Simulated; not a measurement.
# Yb3In3Au3, PBE: a self-consistent calculation at fixed positions

Program: an electronic-structure code (development build), plane waves with its own PAW datasets. The cell is a known structure type with other elements put in, at an estimated volume. It was generated, and needn't be a real material.

## Input

Lengths are in Å, energies in eV and positions fractional. Keys for the starting density, mixing and convergence are left out.

```yaml
crystal:
  lattice:
    - [3.8232197, 6.6220092, 0.0]
    - [-3.8232197, 6.6220092, 0.0]
    - [0.0, 0.0, 3.88191542]
  atoms:
    - { symbol: Yb, position: [0.585, 0.415, 0.5] }
    - { symbol: Yb, position: [0.415, 0.0, 0.5] }
    - { symbol: Yb, position: [0.0, 0.585, 0.5] }
    - { symbol: In, position: [0.245, 0.755, 0.0] }
    - { symbol: In, position: [0.755, 0.0, 0.0] }
    - { symbol: In, position: [0.0, 0.245, 0.0] }
    - { symbol: Au, position: [0.0, 0.0, 0.5] }
    - { symbol: Au, position: [0.3333, 0.3334, 0.0] }
    - { symbol: Au, position: [0.6667, 0.6666, 0.0] }
kpoints:
  mp_grid: { grid: [3, 3, 5], shift: [0.0, 0.0, 0.0] }
magnetization:
  spin_polarized: false
scf:
  occupations: { method: fermi_dirac }
hamiltonian:
  pseudopotentials: { kind: paw }
  xc: pbe
basis:
  ecutwfc: 420
```

## Result

- Free energy: -97632.4275 eV per cell, -10848.0475 eV per atom (its zero depends on the PAW datasets)
- Energy extrapolated to zero smearing: -97632.2154 eV per cell
- Valence electrons: 168
- k-points at the start of the run: 12
- Spin: not polarised

Electrons near each atom are the smooth valence density's integral over a sphere (radii in Å: Yb 1.40, In 1.40, Au 1.40). The spheres may overlap, only waves up to 11 Å⁻¹ are summed, and the values aren't ionic charges.

| Atom | Electrons |
|---|---|
| Yb 1 | 22.06 |
| Yb 2 | 22.06 |
| Yb 3 | 22.06 |
| In 4 | 11.63 |
| In 5 | 11.63 |
| In 6 | 11.63 |
| Au 7 | 18.14 |
| Au 8 | 17.95 |
| Au 9 | 17.95 |

Long-wave Fourier components of the smooth valence density, as its integral over the cell times exp(-iG·r), in electrons:

| h k l | d, Å | Re | Im |
|---|---|---|---|
| 0 1 0 | 6.622 | -3.64 | 0.00 |
| 1 0 0 | 6.622 | -3.62 | 0.00 |
| 1 1 0 | 6.622 | -3.62 | 0.00 |
| 0 0 1 | 3.882 | -14.4 | 0.00 |
| 1 2 0 | 3.823 | 10.4 | -17.6 |
| 1 -1 0 | 3.823 | 10.4 | -17.6 |
| 2 1 0 | 3.823 | 10.4 | 17.6 |
| 0 1 1 | 3.349 | -4.27 | 0.00 |
| 0 1 -1 | 3.349 | -4.27 | 0.00 |
| 1 0 1 | 3.349 | -4.25 | 0.00 |
| 1 0 -1 | 3.349 | -4.25 | 0.00 |
| 1 1 1 | 3.349 | -4.25 | 0.00 |
| 1 1 -1 | 3.349 | -4.25 | 0.00 |
| 0 2 0 | 3.311 | 25.9 | 0.00 |

This state isn't known to be the ground state.
